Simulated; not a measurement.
# OsMgSr2O6, PBE: a self-consistent calculation at fixed positions

Program: an electronic-structure code (development build), plane waves with its own PAW datasets. The cell is a known structure type with other elements put in, at an estimated volume. It was generated, and needn't be a real material.

## Input

Lengths are in Å, energies in eV and positions fractional. Keys for the starting density, mixing and convergence are left out.

```yaml
crystal:
  lattice:
    - [0.0, 4.01472458, 4.01472458]
    - [4.01472458, 0.0, 4.01472458]
    - [4.01472458, 4.01472458, 0.0]
  atoms:
    - { symbol: Os, position: [0.0, 0.0, 0.0], spin: 2.0 }
    - { symbol: Mg, position: [0.5, 0.5, 0.5] }
    - { symbol: Sr, position: [0.25, 0.25, 0.25] }
    - { symbol: Sr, position: [0.75, 0.75, 0.75] }
    - { symbol: O, position: [0.761537243, 0.238462757, 0.238462757] }
    - { symbol: O, position: [0.238462757, 0.761537243, 0.761537243] }
    - { symbol: O, position: [0.238462757, 0.761537243, 0.238462757] }
    - { symbol: O, position: [0.761537243, 0.238462757, 0.761537243] }
    - { symbol: O, position: [0.238462757, 0.238462757, 0.761537243] }
    - { symbol: O, position: [0.761537243, 0.761537243, 0.238462757] }
kpoints:
  mp_grid: { grid: [4, 4, 4], shift: [0.0, 0.0, 0.0] }
magnetization:
  spin_polarized: true
scf:
  occupations: { method: fermi_dirac, width: 0.0111 }
hamiltonian:
  pseudopotentials: { kind: paw }
  xc: pbe
basis:
  ecutwfc: 420
```

## Result

- Free energy: -23808.7353 eV per cell, -2380.8735 eV per atom (its zero depends on the PAW datasets)
- Energy extrapolated to zero smearing: -23808.7340 eV per cell
- Valence electrons: 82
- k-points at the start of the run: 8
- Spin: collinear
- Total spin moment of the cell: about 2.0 μB

Electrons near each atom are the smooth valence density's integral over a sphere (radii in Å: Os 1.40, Mg 1.40, Sr 1.40, O 0.95). The spheres may overlap, only waves up to 11 Å⁻¹ are summed, and the values aren't ionic charges. The spin moments are the program's own, from other spheres that don't overlap.

| Atom | Electrons | Spin moment, μB |
|---|---|---|
| Os 1 | 15.89 | 0.82 |
| Mg 2 | 9.54 | 0.00 |
| Sr 3 | 7.99 | 0.01 |
| Sr 4 | 7.99 | 0.01 |
| O 5 | 5.72 | 0.07 |
| O 6 | 5.72 | 0.07 |
| O 7 | 5.72 | 0.07 |
| O 8 | 5.72 | 0.07 |
| O 9 | 5.72 | 0.07 |
| O 10 | 5.72 | 0.07 |

Long-wave Fourier components of the smooth valence density, as its integral over the cell times exp(-iG·r), in electrons:

| h k l | d, Å | Re | Im |
|---|---|---|---|
| 0 0 1 | 4.636 | 6.08 | 0.00 |
| 0 1 0 | 4.636 | 6.08 | 0.00 |
| 1 0 0 | 4.636 | 6.08 | 0.00 |
| 1 1 1 | 4.636 | 6.08 | 0.00 |
| 0 1 1 | 4.015 | 17.2 | 0.00 |
| 1 0 1 | 4.015 | 17.2 | 0.00 |
| 1 1 0 | 4.015 | 17.2 | 0.00 |
| 0 1 -1 | 2.839 | 15.3 | 0.00 |
| 1 0 -1 | 2.839 | 15.3 | 0.00 |
| 1 1 2 | 2.839 | 15.3 | 0.00 |
| 1 2 1 | 2.839 | 15.3 | 0.00 |
| 1 -1 0 | 2.839 | 15.3 | 0.00 |
| 2 1 1 | 2.839 | 15.3 | 0.00 |
| 0 1 2 | 2.421 | -0.07 | 0.00 |

This state isn't known to be the ground state.
